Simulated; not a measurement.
# Sc2O4Cu2, r2SCAN: a self-consistent calculation at fixed positions

Program: an electronic-structure code (development build), plane waves with its own PAW datasets. The cell matches entry 1531592 of the Crystallography Open Database, at 1.048 times its volume per atom.

## Input

Lengths are in Å, energies in eV and positions fractional. Keys for the starting density, mixing and convergence are left out.

```yaml
crystal:
  lattice:
    - [3.28801506, 0.0, 0.0]
    - [-1.64400753, 2.84750333, 0.0]
    - [0.0, 0.0, 11.54833383]
  atoms:
    - { symbol: Sc, position: [0.0, 0.0, 0.0] }
    - { symbol: Sc, position: [0.0, 0.0, 0.5] }
    - { symbol: O, position: [0.3333, 0.6667, 0.0894] }
    - { symbol: O, position: [0.6666, 0.3333, 0.5894] }
    - { symbol: O, position: [0.3333, 0.6667, 0.4106] }
    - { symbol: O, position: [0.6667, 0.3334, 0.9106] }
    - { symbol: Cu, position: [0.3333, 0.6667, 0.25] }
    - { symbol: Cu, position: [0.6666, 0.3333, 0.75] }
kpoints:
  mp_grid: { grid: [6, 6, 2], shift: [0.0, 0.0, 0.5] }
magnetization:
  spin_polarized: false
scf:
  occupations: { method: fermi_dirac }
hamiltonian:
  pseudopotentials: { kind: paw }
  xc: r2scan
basis:
  ecutwfc: 500
```

## Result

- Free energy: -19828.1909 eV per cell, -2478.5239 eV per atom (its zero depends on the PAW datasets)
- Energy extrapolated to zero smearing: -19828.1909 eV per cell
- Valence electrons: 84
- k-points at the start of the run: 36
- Spin: not polarised

Electrons near each atom are the smooth valence density's integral over a sphere (radii in Å: Sc 1.40, O 0.95, Cu 1.40). The spheres may overlap, only waves up to 11 Å⁻¹ are summed, and the values aren't ionic charges.

| Atom | Electrons |
|---|---|
| Sc 1 | 9.74 |
| Sc 2 | 9.74 |
| O 3 | 5.77 |
| O 4 | 5.77 |
| O 5 | 5.77 |
| O 6 | 5.77 |
| Cu 7 | 18.86 |
| Cu 8 | 18.86 |

Long-wave Fourier components of the smooth valence density, as its integral over the cell times exp(-iG·r), in electrons:

| h k l | d, Å | Re | Im |
|---|---|---|---|
| 0 0 2 | 5.774 | -7.12 | 0.00 |
| 0 0 4 | 2.887 | 29.9 | 0.00 |
| 1 0 0 | 2.848 | -11.0 | -0.01 |
| 1 -1 0 | 2.848 | -11.0 | -0.01 |
| 0 1 0 | 2.848 | -11.0 | 0.00 |
| 1 0 1 | 2.765 | -32.1 | -0.01 |
| 1 0 -1 | 2.765 | 32.1 | 0.01 |
| 1 -1 1 | 2.765 | 32.1 | 0.01 |
| 1 -1 -1 | 2.765 | -32.1 | -0.01 |
| 0 1 1 | 2.765 | 32.1 | 0.00 |
| 0 1 -1 | 2.765 | -32.1 | 0.00 |
| 1 0 2 | 2.554 | 20.7 | 0.01 |
| 1 0 -2 | 2.554 | 20.7 | 0.00 |
| 1 -1 2 | 2.554 | 20.7 | 0.00 |

This state isn't known to be the ground state.
